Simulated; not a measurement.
# Au, PBE: a self-consistent calculation at fixed positions

Program: an electronic-structure code (development build), plane waves with its own PAW datasets. The system is an isolated atom, molecule or cluster in a periodic box.

## Input

Lengths are in Å, energies in eV and positions fractional. Keys for the starting density, mixing and convergence are left out.

```yaml
crystal:
  lattice:
    - [10.792611, 0.0, 0.0]
    - [0.0, 9.706999, 0.0]
    - [0.0, 0.0, 10.767841]
  atoms:
    - { symbol: Au, position: [0.697674, 0.624295, 0.289564] }
kpoints:
  mp_grid: { grid: [1, 1, 1], shift: [0.0, 0.0, 0.0] }
magnetization:
  spin_polarized: false
scf:
  occupations: { method: fermi_dirac }
  lower_state_search: "off"
hamiltonian:
  pseudopotentials: { kind: paw }
  xc: pbe
basis:
  ecutwfc: 420
```

## Result

- Free energy: -13146.2430 eV per cell, -13146.2430 eV per atom (its zero depends on the PAW datasets)
- Energy extrapolated to zero smearing: -13146.1737 eV per cell
- Valence electrons: 19
- k-points at the start of the run: 1
- Spin: not polarised

Electrons near each atom are the smooth valence density's integral over a sphere (radii in Å: Au 1.40). The spheres may overlap, only waves up to 11 Å⁻¹ are summed, and the values aren't ionic charges.

| Atom | Electrons |
|---|---|
| Au 1 | 17.55 |

Long-wave Fourier components of the smooth valence density, as its integral over the cell times exp(-iG·r), in electrons:

| h k l | d, Å | Re | Im |
|---|---|---|---|
| 1 0 0 | 10.793 | -5.88 | 17.3 |
| 0 0 1 | 10.768 | -4.48 | -17.7 |
| 0 1 0 | 9.707 | -12.8 | 12.7 |
| 1 0 1 | 7.623 | 17.4 | 1.40 |
| 1 0 -1 | 7.623 | -14.7 | -9.55 |
| 1 1 0 | 7.217 | -7.57 | -15.6 |
| 1 -1 0 | 7.217 | 15.5 | -7.71 |
| 0 1 1 | 7.210 | 14.9 | 8.93 |
| 0 1 -1 | 7.210 | -8.80 | -14.9 |
| 1 1 1 | 5.995 | -12.7 | 10.7 |
| 1 1 -1 | 5.995 | 16.3 | -3.37 |
| 1 -1 1 | 5.995 | -10.9 | -12.6 |
| 1 -1 -1 | 5.995 | 3.51 | 16.3 |
| 2 0 0 | 5.396 | -12.8 | -9.89 |

This state isn't known to be the ground state.
